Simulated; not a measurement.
# NaZn4As3, a composed functional: a self-consistent calculation at fixed positions

Program: an electronic-structure code (development build), plane waves with its own PAW datasets. The cell is strained, with displaced atoms. It was generated, and needn't be a real material.

## Input

Lengths are in Å, energies in eV and positions fractional. Keys for the starting density, mixing and convergence are left out.

```yaml
crystal:
  lattice:
    - [2.103481, 3.661234, 0.03521]
    - [-2.065308, 3.639194, 0.036647]
    - [-0.016498, -2.324487, 10.951575]
  atoms:
    - { symbol: Na, position: [0.532113, 0.493879, 0.498827] }
    - { symbol: Zn, position: [0.089048, 0.097799, 0.269811] }
    - { symbol: Zn, position: [0.885543, 0.903236, 0.720938] }
    - { symbol: Zn, position: [0.290867, 0.26883, 0.892943] }
    - { symbol: Zn, position: [0.737247, 0.698645, 0.104753] }
    - { symbol: As, position: [0.25724, 0.177876, 0.686379] }
    - { symbol: As, position: [0.77595, 0.784711, 0.344671] }
    - { symbol: As, position: [0.938306, 0.055002, 0.005211] }
kpoints:
  mp_grid: { grid: [5, 5, 2], shift: [0.0, 0.5, 0.0] }
magnetization:
  spin_polarized: false
scf:
  occupations: { method: gaussian, width: 0.0286 }
  lower_state_search: "off"
hamiltonian:
  pseudopotentials: { kind: paw }
  xc: { exchange: { rpw86: 0.87, slater: 0.13 }, correlation: lyp }
basis:
  ecutwfc: 420
```

## Result

- Free energy: -29423.6226 eV per cell, -3677.9528 eV per atom (its zero depends on the PAW datasets)
- Energy extrapolated to zero smearing: -29423.6225 eV per cell
- Valence electrons: 102
- k-points at the start of the run: 26
- Spin: not polarised

Electrons near each atom are the smooth valence density's integral over a sphere (radii in Å: Na 1.40, Zn 1.40, As 1.40). The spheres may overlap, only waves up to 11 Å⁻¹ are summed, and the values aren't ionic charges.

| Atom | Electrons |
|---|---|
| Na 1 | 8.30 |
| Zn 2 | 11.23 |
| Zn 3 | 11.38 |
| Zn 4 | 11.35 |
| Zn 5 | 11.22 |
| As 6 | 14.34 |
| As 7 | 14.19 |
| As 8 | 14.15 |

Long-wave Fourier components of the smooth valence density, as its integral over the cell times exp(-iG·r), in electrons:

| h k l | d, Å | Re | Im |
|---|---|---|---|
| 0 0 1 | 10.974 | 6.71 | 0.80 |
| 0 0 2 | 5.487 | -8.13 | 1.00 |
| 0 0 3 | 3.658 | 26.5 | -7.25 |
| 1 1 -1 | 3.619 | 13.9 | 3.06 |
| 1 0 0 | 3.618 | 16.5 | 7.01 |
| 0 1 0 | 3.586 | 21.9 | -3.70 |
| 1 1 0 | 3.578 | -13.8 | -0.76 |
| 1 0 -1 | 3.544 | -8.15 | 4.97 |
| 0 1 -1 | 3.513 | -9.86 | -9.50 |
| 1 0 1 | 3.337 | 30.8 | -3.32 |
| 0 1 1 | 3.314 | 26.7 | -2.84 |
| 1 1 -2 | 3.312 | 27.1 | 3.40 |
| 1 1 1 | 3.219 | -13.7 | -2.42 |
| 1 0 -2 | 3.171 | -14.0 | 9.08 |

This state isn't known to be the ground state.
